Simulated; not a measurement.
# Hg2La2Cs2Se6, a composed functional: a self-consistent calculation at fixed positions

Program: an electronic-structure code (development build), plane waves with its own PAW datasets. The cell is a slab in vacuum. It was generated, and needn't be a real material.

## Input

Lengths are in Å, energies in eV and positions fractional. Keys for the starting density, mixing and convergence are left out.

```yaml
crystal:
  lattice:
    - [14.011682, 0.0, 0.0]
    - [0.69418, 4.338545, 0.0]
    - [0.0, 0.0, 22.70117751]
  atoms:
    - { symbol: Hg, position: [0.70062, 0.489723, 0.39800452] }
    - { symbol: Hg, position: [0.091462, 0.340581, 0.50720953] }
    - { symbol: La, position: [0.909588, 0.871464, 0.45023171] }
    - { symbol: La, position: [0.23741, 0.698525, 0.59415501] }
    - { symbol: Cs, position: [0.551185, 0.040674, 0.53192319] }
    - { symbol: Cs, position: [0.216817, 0.77077, 0.37442992] }
    - { symbol: Se, position: [0.764744, 0.460082, 0.49995853] }
    - { symbol: Se, position: [0.272293, 0.206255, 0.49313555] }
    - { symbol: Se, position: [0.002876, 0.296021, 0.39259223] }
    - { symbol: Se, position: [0.506421, 0.582896, 0.39226109] }
    - { symbol: Se, position: [0.440933, 0.609374, 0.62557008] }
    - { symbol: Se, position: [0.017291, 0.831287, 0.55094408] }
kpoints:
  mp_grid: { grid: [2, 4, 1], shift: [0.5, 0.5, 0.0] }
magnetization:
  spin_polarized: false
scf:
  occupations: { method: fermi_dirac }
hamiltonian:
  pseudopotentials: { kind: paw }
  xc:
    exchange: { pbe: { weight: 1.0, kappa: 0.528, mu: 0.1463 } }
    correlation: { pbe: 1.0 }
efield:
  axis: 3
  dipole_correction: true
  amplitude: -0.116
basis:
  ecutwfc: 420
```

## Result

- Free energy: -83471.4634 eV per cell, -6955.9553 eV per atom (its zero depends on the PAW datasets)
- Energy extrapolated to zero smearing: -83471.3710 eV per cell
- Valence electrons: 176
- k-points at the start of the run: 4
- Spin: not polarised

Electrons near each atom are the smooth valence density's integral over a sphere (radii in Å: Hg 1.40, La 1.40, Cs 1.40, Se 1.40). The spheres may overlap, only waves up to 11 Å⁻¹ are summed, and the values aren't ionic charges.

| Atom | Electrons |
|---|---|
| Hg 1 | 18.55 |
| Hg 2 | 18.71 |
| La 3 | 8.23 |
| La 4 | 8.15 |
| Cs 5 | 6.68 |
| Cs 6 | 6.67 |
| Se 7 | 14.99 |
| Se 8 | 14.97 |
| Se 9 | 15.05 |
| Se 10 | 14.73 |
| Se 11 | 14.87 |
| Se 12 | 15.15 |

Long-wave Fourier components of the smooth valence density, as its integral over the cell times exp(-iG·r), in electrons:

| h k l | d, Å | Re | Im |
|---|---|---|---|
| 0 0 1 | 22.701 | -152 | -17.0 |
| 1 0 0 | 13.836 | 13.5 | -9.09 |
| 1 0 1 | 11.814 | -0.69 | 1.11 |
| 1 0 -1 | 11.814 | -34.0 | 13.3 |
| 0 0 2 | 11.351 | 94.3 | 25.1 |
| 1 0 2 | 8.775 | -0.93 | 3.14 |
| 1 0 -2 | 8.775 | 52.6 | -10.1 |
| 0 0 3 | 7.567 | -30.8 | -20.3 |
| 2 0 0 | 6.918 | 13.8 | -15.3 |
| 1 0 3 | 6.639 | -5.50 | 1.49 |
| 1 0 -3 | 6.639 | -59.1 | 1.80 |
| 2 0 1 | 6.617 | -19.8 | 18.0 |
| 2 0 -1 | 6.617 | 1.83 | 11.7 |
| 2 0 2 | 5.907 | 10.4 | -18.2 |

This state isn't known to be the ground state.
